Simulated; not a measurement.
# V2F4, ωPBEh: a self-consistent calculation at fixed positions

Program: an electronic-structure code (development build), plane waves with its own PAW datasets. The cell is a known structure type with other elements put in, at an estimated volume. It was generated, and needn't be a real material.

## Input

Lengths are in Å, energies in eV and positions fractional. Keys for the starting density, mixing and convergence are left out.

```yaml
crystal:
  lattice:
    - [4.731351, 0.0, 0.0]
    - [0.0, 4.731351, 0.0]
    - [0.0, 0.0, 3.33568004]
  atoms:
    - { symbol: V, position: [0.0, 0.0, 0.0], spin: 2.0 }
    - { symbol: V, position: [0.5, 0.5, 0.5], spin: 2.0 }
    - { symbol: F, position: [0.301, 0.301, 0.0], spin: 0.0 }
    - { symbol: F, position: [0.199, 0.801, 0.5], spin: 0.0 }
    - { symbol: F, position: [0.699, 0.699, 0.0], spin: 0.0 }
    - { symbol: F, position: [0.801, 0.199, 0.5], spin: 0.0 }
kpoints:
  mp_grid: { grid: [2, 2, 3], shift: [0, 0, 0] }
magnetization:
  spin_polarized: true
scf:
  occupations: { method: gaussian, width: 0.0516 }
  lower_state_search: full
hamiltonian:
  pseudopotentials: { kind: paw }
  xc: wpbeh
basis:
  ecutwfc: 420
```

## Result

The hybrid ran on the mesh above. Its free energy and density were then corrected to a 4×4×5 mesh, by adding the change that a PBE run showed between the two meshes.

- Free energy: -9065.3621 eV per cell, -1510.8937 eV per atom (its zero depends on the PAW datasets)
- Valence electrons: 54
- Spin: collinear
- Total spin moment of the cell: about 0.0 μB

Electrons near each atom are the smooth valence density's integral over a sphere (radii in Å: V 1.40, F 0.96). The spheres may overlap, only waves up to 11 Å⁻¹ are summed, and the values aren't ionic charges. The spin moments are the program's own, from other spheres that don't overlap.

| Atom | Electrons | Spin moment, μB |
|---|---|---|
| V 1 | 12.20 | -2.22 |
| V 2 | 12.20 | 2.22 |
| F 3 | 6.79 | 0.00 |
| F 4 | 6.79 | 0.00 |
| F 5 | 6.79 | 0.00 |
| F 6 | 6.79 | 0.00 |

Long-wave Fourier components of the smooth valence density, as its integral over the cell times exp(-iG·r), in electrons:

| h k l | d, Å | Re | Im |
|---|---|---|---|
| 1 1 0 | 3.346 | 20.1 | 0.00 |
| 1 -1 0 | 3.346 | 20.1 | 0.00 |
| 0 1 1 | 2.726 | 9.13 | 0.00 |
| 0 1 -1 | 2.726 | 9.13 | 0.00 |
| 1 0 1 | 2.726 | 9.13 | 0.00 |
| 1 0 -1 | 2.726 | 9.13 | 0.00 |
| 0 2 0 | 2.366 | -1.10 | 0.00 |
| 2 0 0 | 2.366 | -1.10 | 0.00 |
| 1 1 1 | 2.362 | -17.0 | 0.00 |
| 1 1 -1 | 2.362 | -17.0 | 0.00 |
| 1 -1 1 | 2.362 | 17.0 | 0.00 |
| 1 -1 -1 | 2.362 | 17.0 | 0.00 |
| 1 2 0 | 2.116 | 9.63 | 0.00 |
| 1 -2 0 | 2.116 | -9.63 | 0.00 |

This state isn't known to be the ground state. A hybrid can settle in a wrong state on a partly filled d or f shell, so these values are doubtful.
